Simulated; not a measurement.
# DyF5, LDA: a self-consistent calculation at fixed positions

Program: an electronic-structure code (development build), plane waves with its own PAW datasets. The cell is a known structure type with other elements put in, then strained and with its atoms displaced. It was generated, and needn't be a real material.

## Input

Lengths are in Å, energies in eV and positions fractional. Keys for the starting density, mixing and convergence are left out.

```yaml
crystal:
  lattice:
    - [0.03095, 0.000871, 4.736023]
    - [3.482645, -3.248432, 2.389941]
    - [3.355502, 3.152239, -2.344811]
  atoms:
    - { symbol: Dy, position: [0.040185, 0.018107, 0.001092] }
    - { symbol: F, position: [0.172524, 0.207731, 0.42999] }
    - { symbol: F, position: [0.268851, 0.602863, 0.167644] }
    - { symbol: F, position: [0.912401, 0.789675, 0.586733] }
    - { symbol: F, position: [0.662006, 0.365141, 0.811735] }
    - { symbol: F, position: [0.494396, 0.914647, 0.96173] }
kpoints:
  mp_grid: { grid: [5, 4, 4], shift: [0.0, 0.0, 0.0] }
magnetization:
  spin_polarized: false
scf:
  occupations: { method: fermi_dirac }
  lower_state_search: "off"
hamiltonian:
  pseudopotentials: { kind: paw }
  xc: lda
basis:
  ecutwfc: 420
```

## Result

- Free energy: -14354.7748 eV per cell, -2392.4625 eV per atom (its zero depends on the PAW datasets)
- Energy extrapolated to zero smearing: -14354.3527 eV per cell
- Valence electrons: 55
- k-points at the start of the run: 42
- Spin: not polarised

Electrons near each atom are the smooth valence density's integral over a sphere (radii in Å: Dy 1.40, F 0.96). The spheres may overlap, only waves up to 11 Å⁻¹ are summed, and the values aren't ionic charges.

| Atom | Electrons |
|---|---|
| Dy 1 | 18.19 |
| F 2 | 6.49 |
| F 3 | 6.52 |
| F 4 | 6.47 |
| F 5 | 6.62 |
| F 6 | 6.59 |

Long-wave Fourier components of the smooth valence density, as its integral over the cell times exp(-iG·r), in electrons:

| h k l | d, Å | Re | Im |
|---|---|---|---|
| 0 1 0 | 4.741 | 15.1 | 0.62 |
| 0 0 1 | 4.605 | 16.1 | 2.34 |
| 1 1 0 | 3.917 | 12.4 | -3.57 |
| 1 0 -1 | 3.869 | 13.5 | -0.35 |
| 1 0 0 | 3.808 | 12.0 | -6.84 |
| 1 1 -1 | 3.805 | 17.6 | -9.25 |
| 0 1 1 | 3.418 | 13.0 | 3.36 |
| 0 1 -1 | 3.200 | 10.5 | 0.03 |
| 1 2 0 | 2.579 | -10.1 | -11.1 |
| 1 -1 -1 | 2.552 | -12.0 | 3.49 |
| 1 1 1 | 2.535 | 14.7 | -4.81 |
| 1 0 -2 | 2.508 | 13.0 | 0.63 |
| 1 2 -1 | 2.498 | 7.15 | -12.2 |
| 1 -1 0 | 2.487 | 10.6 | -2.01 |

This state isn't known to be the ground state.
